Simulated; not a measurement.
# Pr2P2Se2, PBE: a self-consistent calculation at fixed positions

Program: an electronic-structure code (development build), plane waves with its own PAW datasets. The cell is a known structure type with other elements put in, then strained and with its atoms displaced. It was generated, and needn't be a real material.

## Input

Lengths are in Å, energies in eV and positions fractional. Keys for the starting density, mixing and convergence are left out.

```yaml
crystal:
  lattice:
    - [-0.010667, -0.026069, 5.198919]
    - [3.664139, -0.035631, -0.00766]
    - [1.773952, 6.574435, -2.636627]
  atoms:
    - { symbol: Pr, position: [0.63316, 0.866476, 0.249864] }
    - { symbol: Pr, position: [0.392478, 0.116669, 0.758015] }
    - { symbol: P, position: [0.206839, 0.499307, 0.997092] }
    - { symbol: P, position: [0.783105, 0.494234, 0.001503] }
    - { symbol: Se, position: [0.209582, 0.795236, 0.417623] }
    - { symbol: Se, position: [0.805407, 0.204338, 0.576238] }
kpoints:
  mp_grid: { grid: [4, 5, 3], shift: [0.0, 0.5, 0.5] }
magnetization:
  spin_polarized: false
scf:
  occupations: { method: fermi_dirac }
  lower_state_search: "off"
hamiltonian:
  pseudopotentials: { kind: paw }
  xc: pbe
basis:
  ecutwfc: 420
```

## Result

- Free energy: -26324.1487 eV per cell, -4387.3581 eV per atom (its zero depends on the PAW datasets)
- Energy extrapolated to zero smearing: -26323.8796 eV per cell
- Valence electrons: 68
- k-points at the start of the run: 31
- Spin: not polarised

Electrons near each atom are the smooth valence density's integral over a sphere (radii in Å: Pr 1.40, P 1.39, Se 1.40). The spheres may overlap, only waves up to 11 Å⁻¹ are summed, and the values aren't ionic charges.

| Atom | Electrons |
|---|---|
| Pr 1 | 10.58 |
| Pr 2 | 10.56 |
| P 3 | 4.59 |
| P 4 | 4.69 |
| Se 5 | 15.11 |
| Se 6 | 15.13 |

Long-wave Fourier components of the smooth valence density, as its integral over the cell times exp(-iG·r), in electrons:

| h k l | d, Å | Re | Im |
|---|---|---|---|
| 0 0 1 | 6.578 | -17.0 | -0.48 |
| 1 0 -1 | 4.852 | -5.92 | 0.40 |
| 1 0 0 | 4.818 | -3.44 | 0.73 |
| 0 1 0 | 3.547 | 11.7 | 0.44 |
| 0 1 1 | 3.512 | 10.2 | 0.26 |
| 1 0 -2 | 3.369 | -5.13 | 1.05 |
| 1 0 1 | 3.335 | -7.16 | -0.39 |
| 0 0 2 | 3.289 | 4.23 | 1.16 |
| 1 -1 -1 | 3.001 | 9.83 | -0.28 |
| 1 1 0 | 2.989 | 9.97 | -0.74 |
| 0 1 -1 | 2.839 | -24.9 | -0.32 |
| 0 1 2 | 2.785 | -23.0 | -0.66 |
| 1 1 -1 | 2.744 | -18.6 | 1.14 |
| 1 -1 0 | 2.740 | -18.0 | 0.84 |

This state isn't known to be the ground state.
